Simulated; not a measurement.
# Ca2CrO3, a composed functional +U: a self-consistent calculation at fixed positions

Program: an electronic-structure code (development build), plane waves with its own PAW datasets. The cell is a known structure type with other elements put in, at an estimated volume. It was generated, and needn't be a real material.

## Input

Lengths are in Å, energies in eV and positions fractional. Keys for the starting density, mixing and convergence are left out.

```yaml
crystal:
  lattice:
    - [0.0, 0.0, 3.2922933]
    - [0.0, -3.81760499, 0.0]
    - [6.1820151, 1.90880199, -1.64614614]
  atoms:
    - { symbol: Ca, position: [0.65, 0.15, 0.3] }
    - { symbol: Ca, position: [0.35, 0.85, 0.7] }
    - { symbol: Cr, position: [0.0, 0.5, 0.0] }
    - { symbol: O, position: [0.84, 0.34, 0.68] }
    - { symbol: O, position: [0.16, 0.66, 0.32] }
    - { symbol: O, position: [0.0, 0.0, 0.0] }
kpoints:
  mp_grid: { grid: [6, 5, 3], shift: [0.0, 0.5, 0.5] }
magnetization:
  spin_polarized: false
scf:
  occupations: { method: fermi_dirac }
  lower_state_search: "off"
hamiltonian:
  pseudopotentials: { kind: paw }
  xc:
    exchange: { pbe: { weight: 1.0, kappa: 0.756, mu: 0.1253 } }
    correlation: pbe
  hubbard: { projectors: atomic, sites: [{ species: Cr, l: d, u_eff: 3.03 }] }
basis:
  ecutwfc: 420
```

## Result

- Free energy: -8608.6601 eV per cell, -1434.7767 eV per atom (its zero depends on the PAW datasets)
- Energy extrapolated to zero smearing: -8608.5942 eV per cell
- Valence electrons: 52
- k-points at the start of the run: 46
- Spin: not polarised

Electrons near each atom are the smooth valence density's integral over a sphere (radii in Å: Ca 1.40, Cr 1.40, O 0.95). The spheres may overlap, only waves up to 11 Å⁻¹ are summed, and the values aren't ionic charges.

| Atom | Electrons |
|---|---|
| Ca 1 | 8.60 |
| Ca 2 | 8.60 |
| Cr 3 | 14.08 |
| O 4 | 5.63 |
| O 5 | 5.63 |
| O 6 | 5.70 |

Eigenvalues of the Hubbard occupation matrices (for one spin):

- Cr 3 3d: 0.37 0.46 0.65 0.65 0.77

Long-wave Fourier components of the smooth valence density, as its integral over the cell times exp(-iG·r), in electrons:

| h k l | d, Å | Re | Im |
|---|---|---|---|
| 0 0 1 | 6.182 | 8.16 | 0.00 |
| 0 1 0 | 3.648 | -3.22 | 0.00 |
| 0 1 -1 | 3.648 | -3.22 | 0.00 |
| 1 0 0 | 3.181 | 12.2 | 0.00 |
| 1 0 -1 | 3.181 | 12.2 | 0.00 |
| 0 0 2 | 3.091 | -1.08 | 0.00 |
| 0 1 1 | 2.801 | -6.25 | 0.00 |
| 0 1 -2 | 2.801 | -6.25 | 0.00 |
| 1 0 1 | 2.572 | 13.6 | 0.00 |
| 1 0 -2 | 2.572 | 13.6 | 0.00 |
| 1 1 -1 | 2.493 | -21.5 | 0.00 |
| 1 -1 0 | 2.493 | -21.5 | 0.00 |
| 1 1 -2 | 2.312 | 1.83 | 0.00 |
| 1 1 0 | 2.312 | 1.83 | 0.00 |

This state isn't known to be the ground state.
